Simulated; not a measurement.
# S8PbMo6, RPBE: a self-consistent calculation at fixed positions

Program: an electronic-structure code (development build), plane waves with its own PAW datasets. The cell is disordered. It was generated, and needn't be a real material.

## Input

Lengths are in Å, energies in eV and positions fractional. Keys for the starting density, mixing and convergence are left out.

```yaml
crystal:
  lattice:
    - [6.996975, -2.385434, -1.888282]
    - [0.199818, 6.719209, 0.780676]
    - [0.702731, 0.031455, 6.407844]
  atoms:
    - { symbol: S, position: [0.726159, 0.29331, 0.19532] }
    - { symbol: S, position: [0.470915, 0.438438, 0.088599] }
    - { symbol: S, position: [0.622474, 0.058775, 0.553463] }
    - { symbol: S, position: [0.25645, 0.602246, 0.876194] }
    - { symbol: S, position: [0.145404, 0.883184, 0.082912] }
    - { symbol: S, position: [0.663264, 0.524268, 0.430095] }
    - { symbol: S, position: [0.685129, 0.511858, 0.823412] }
    - { symbol: S, position: [0.868389, 0.855258, 0.263777] }
    - { symbol: Pb, position: [0.20718, 0.81956, 0.505437] }
    - { symbol: Mo, position: [0.438457, 0.112027, 0.863498] }
    - { symbol: Mo, position: [0.021841, 0.233508, 0.040479] }
    - { symbol: Mo, position: [0.295888, 0.292555, 0.442318] }
    - { symbol: Mo, position: [0.489668, 0.805745, 0.231624] }
    - { symbol: Mo, position: [0.913237, 0.905552, 0.713972] }
    - { symbol: Mo, position: [0.956256, 0.373387, 0.571008] }
kpoints:
  mp_grid: { grid: [3, 3, 3], shift: [0.0, 0.5, 0.5] }
magnetization:
  spin_polarized: false
scf:
  occupations: { method: fermi_dirac, width: 0.0207 }
  lower_state_search: "off"
hamiltonian:
  pseudopotentials: { kind: paw }
  xc: rpbe
basis:
  ecutwfc: 420
```

## Result

- Free energy: -48929.3114 eV per cell, -3261.9541 eV per atom (its zero depends on the PAW datasets)
- Energy extrapolated to zero smearing: -48929.2976 eV per cell
- Valence electrons: 146
- k-points at the start of the run: 14
- Spin: not polarised

Electrons near each atom are the smooth valence density's integral over a sphere (radii in Å: S 1.32, Pb 1.40, Mo 1.40). The spheres may overlap, only waves up to 11 Å⁻¹ are summed, and the values aren't ionic charges.

| Atom | Electrons |
|---|---|
| S 1 | 5.26 |
| S 2 | 5.36 |
| S 3 | 5.22 |
| S 4 | 5.22 |
| S 5 | 5.25 |
| S 6 | 5.31 |
| S 7 | 5.18 |
| S 8 | 5.22 |
| Pb 9 | 12.11 |
| Mo 10 | 12.23 |
| Mo 11 | 12.16 |
| Mo 12 | 12.19 |
| Mo 13 | 12.24 |
| Mo 14 | 12.15 |
| Mo 15 | 12.20 |

Long-wave Fourier components of the smooth valence density, as its integral over the cell times exp(-iG·r), in electrons:

| h k l | d, Å | Re | Im |
|---|---|---|---|
| 1 0 0 | 7.200 | 2.95 | -9.67 |
| 0 1 0 | 6.408 | 9.64 | -8.30 |
| 0 0 1 | 6.354 | -9.48 | -0.05 |
| 1 -1 0 | 5.710 | 0.04 | -0.76 |
| 1 0 -1 | 5.064 | -3.72 | -10.2 |
| 0 1 1 | 4.708 | 9.18 | -0.91 |
| 1 -1 -1 | 4.645 | -7.64 | 7.13 |
| 1 0 1 | 4.512 | -9.23 | 13.7 |
| 0 1 -1 | 4.339 | -0.46 | -9.91 |
| 1 1 0 | 4.203 | 1.70 | -8.56 |
| 1 -1 1 | 3.937 | 15.3 | 1.82 |
| 2 -1 0 | 3.638 | 3.05 | 14.5 |
| 2 0 0 | 3.600 | 12.6 | 9.95 |
| 1 1 -1 | 3.529 | 16.8 | -1.47 |

This state isn't known to be the ground state.
